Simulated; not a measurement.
# Ru4Th2, r2SCAN: a self-consistent calculation at fixed positions

Program: an electronic-structure code (development build), plane waves with its own PAW datasets. The cell is a known structure type with other elements put in, at an estimated volume. It was generated, and needn't be a real material.

## Input

Lengths are in Å, energies in eV and positions fractional. Keys for the starting density, mixing and convergence are left out.

```yaml
crystal:
  lattice:
    - [0.0, 3.896674, 3.896674]
    - [3.896674, 0.0, 3.896674]
    - [3.896674, 3.896674, 0.0]
  atoms:
    - { symbol: Ru, position: [0.625, 0.625, 0.625] }
    - { symbol: Ru, position: [0.125, 0.625, 0.625] }
    - { symbol: Ru, position: [0.625, 0.625, 0.125] }
    - { symbol: Ru, position: [0.625, 0.125, 0.625] }
    - { symbol: Th, position: [0.0, 0.0, 0.0] }
    - { symbol: Th, position: [0.25, 0.25, 0.25] }
kpoints:
  mp_grid: { grid: [4, 4, 4], shift: [0.0, 0.0, 0.0] }
magnetization:
  spin_polarized: false
scf:
  occupations: { method: fermi_dirac }
  lower_state_search: "off"
hamiltonian:
  pseudopotentials: { kind: paw }
  xc: r2scan
basis:
  ecutwfc: 500
```

## Result

- Free energy: -50053.5951 eV per cell, -8342.2658 eV per atom (its zero depends on the PAW datasets)
- Energy extrapolated to zero smearing: -50053.4897 eV per cell
- Valence electrons: 88
- k-points at the start of the run: 8
- Spin: not polarised

Electrons near each atom are the smooth valence density's integral over a sphere (radii in Å: Ru 1.40, Th 1.40). The spheres may overlap, only waves up to 11 Å⁻¹ are summed, and the values aren't ionic charges.

| Atom | Electrons |
|---|---|
| Ru 1 | 15.16 |
| Ru 2 | 15.16 |
| Ru 3 | 15.16 |
| Ru 4 | 15.16 |
| Th 5 | 8.61 |
| Th 6 | 8.61 |

Long-wave Fourier components of the smooth valence density, as its integral over the cell times exp(-iG·r), in electrons:

| h k l | d, Å | Re | Im |
|---|---|---|---|
| 0 0 1 | 4.500 | -10.9 | 10.9 |
| 0 1 0 | 4.500 | -10.9 | 10.9 |
| 1 0 0 | 4.500 | -10.9 | 10.9 |
| 1 1 1 | 4.500 | -10.9 | -10.9 |
| 0 1 -1 | 2.755 | 6.11 | 0.00 |
| 1 0 -1 | 2.755 | 6.11 | 0.00 |
| 1 1 2 | 2.755 | 6.11 | 0.00 |
| 1 2 1 | 2.755 | 6.11 | 0.00 |
| 1 -1 0 | 2.755 | 6.11 | 0.00 |
| 2 1 1 | 2.755 | 6.11 | 0.00 |
| 0 1 2 | 2.350 | 12.4 | 12.4 |
| 0 2 1 | 2.350 | 12.4 | 12.4 |
| 1 0 2 | 2.350 | 12.4 | 12.4 |
| 1 1 -1 | 2.350 | 12.4 | -12.4 |

This state isn't known to be the ground state.
